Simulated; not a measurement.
# S8Sc4Mn2, a composed functional: a self-consistent calculation at fixed positions

Program: an electronic-structure code (development build), plane waves with its own PAW datasets. The cell is a slab in vacuum. It was generated, and needn't be a real material.

## Input

Lengths are in Å, energies in eV and positions fractional. Keys for the starting density, mixing and convergence are left out.

```yaml
crystal:
  lattice:
    - [7.483382, 0.0, 0.0]
    - [-3.502829, 6.483863, 0.0]
    - [0.0, 0.0, 15.577142]
  atoms:
    - { symbol: S, position: [0.530934, 0.477775, 0.347338] }
    - { symbol: S, position: [0.369544, 0.624143, 0.14366] }
    - { symbol: S, position: [0.348658, 0.13898, 0.130163] }
    - { symbol: S, position: [0.84256, 0.631365, 0.143984] }
    - { symbol: S, position: [0.969531, 0.940766, 0.349863] }
    - { symbol: S, position: [0.827103, 0.095027, 0.13944] }
    - { symbol: S, position: [0.522983, 0.968181, 0.352164] }
    - { symbol: S, position: [0.014821, 0.508997, 0.361847] }
    - { symbol: Sc, position: [0.522721, 0.448288, 0.043155] }
    - { symbol: Sc, position: [0.070394, 0.983436, 0.042193] }
    - { symbol: Sc, position: [0.692128, 0.819029, 0.240708] }
    - { symbol: Sc, position: [0.547799, 0.971159, 0.047142] }
    - { symbol: Mn, position: [0.380519, 0.148788, 0.303013] }
    - { symbol: Mn, position: [0.008922, 0.46938, 0.192883] }
kpoints:
  mp_grid: { grid: [3, 3, 1], shift: [0.5, 0.0, 0.0] }
magnetization:
  spin_polarized: false
scf:
  occupations: { method: fermi_dirac }
  lower_state_search: "off"
hamiltonian:
  pseudopotentials: { kind: paw }
  xc: { exchange: { b88: 0.74, rpw86: 0.26 }, correlation: pbe }
basis:
  ecutwfc: 420
```

## Result

- Free energy: -23668.0290 eV per cell, -1690.5735 eV per atom (its zero depends on the PAW datasets)
- Energy extrapolated to zero smearing: -23667.5826 eV per cell
- Valence electrons: 122
- k-points at the start of the run: 5
- Spin: not polarised

Electrons near each atom are the smooth valence density's integral over a sphere (radii in Å: S 1.32, Sc 1.40, Mn 1.40). The spheres may overlap, only waves up to 11 Å⁻¹ are summed, and the values aren't ionic charges.

| Atom | Electrons |
|---|---|
| S 1 | 5.12 |
| S 2 | 5.32 |
| S 3 | 5.45 |
| S 4 | 5.39 |
| S 5 | 5.04 |
| S 6 | 5.47 |
| S 7 | 5.17 |
| S 8 | 4.84 |
| Sc 9 | 9.46 |
| Sc 10 | 9.48 |
| Sc 11 | 9.61 |
| Sc 12 | 9.50 |
| Mn 13 | 14.23 |
| Mn 14 | 14.14 |

Long-wave Fourier components of the smooth valence density, as its integral over the cell times exp(-iG·r), in electrons:

| h k l | d, Å | Re | Im |
|---|---|---|---|
| 0 0 1 | 15.577 | 32.3 | -83.8 |
| 0 0 2 | 7.789 | -16.0 | -17.9 |
| 1 0 0 | 6.584 | -10.7 | 1.96 |
| 0 1 0 | 6.484 | 8.38 | -2.37 |
| 1 -1 0 | 6.378 | 4.72 | -8.60 |
| 1 0 1 | 6.064 | -0.80 | 6.20 |
| 1 0 -1 | 6.064 | -4.76 | -1.39 |
| 0 1 1 | 5.986 | 1.28 | -0.20 |
| 0 1 -1 | 5.986 | 4.72 | 3.02 |
| 1 -1 1 | 5.902 | 0.30 | 2.56 |
| 1 -1 -1 | 5.902 | 8.77 | 0.79 |
| 0 0 3 | 5.192 | 16.3 | -13.5 |
| 1 0 2 | 5.028 | -1.18 | -9.30 |
| 1 0 -2 | 5.028 | -11.1 | 5.51 |

This state isn't known to be the ground state.
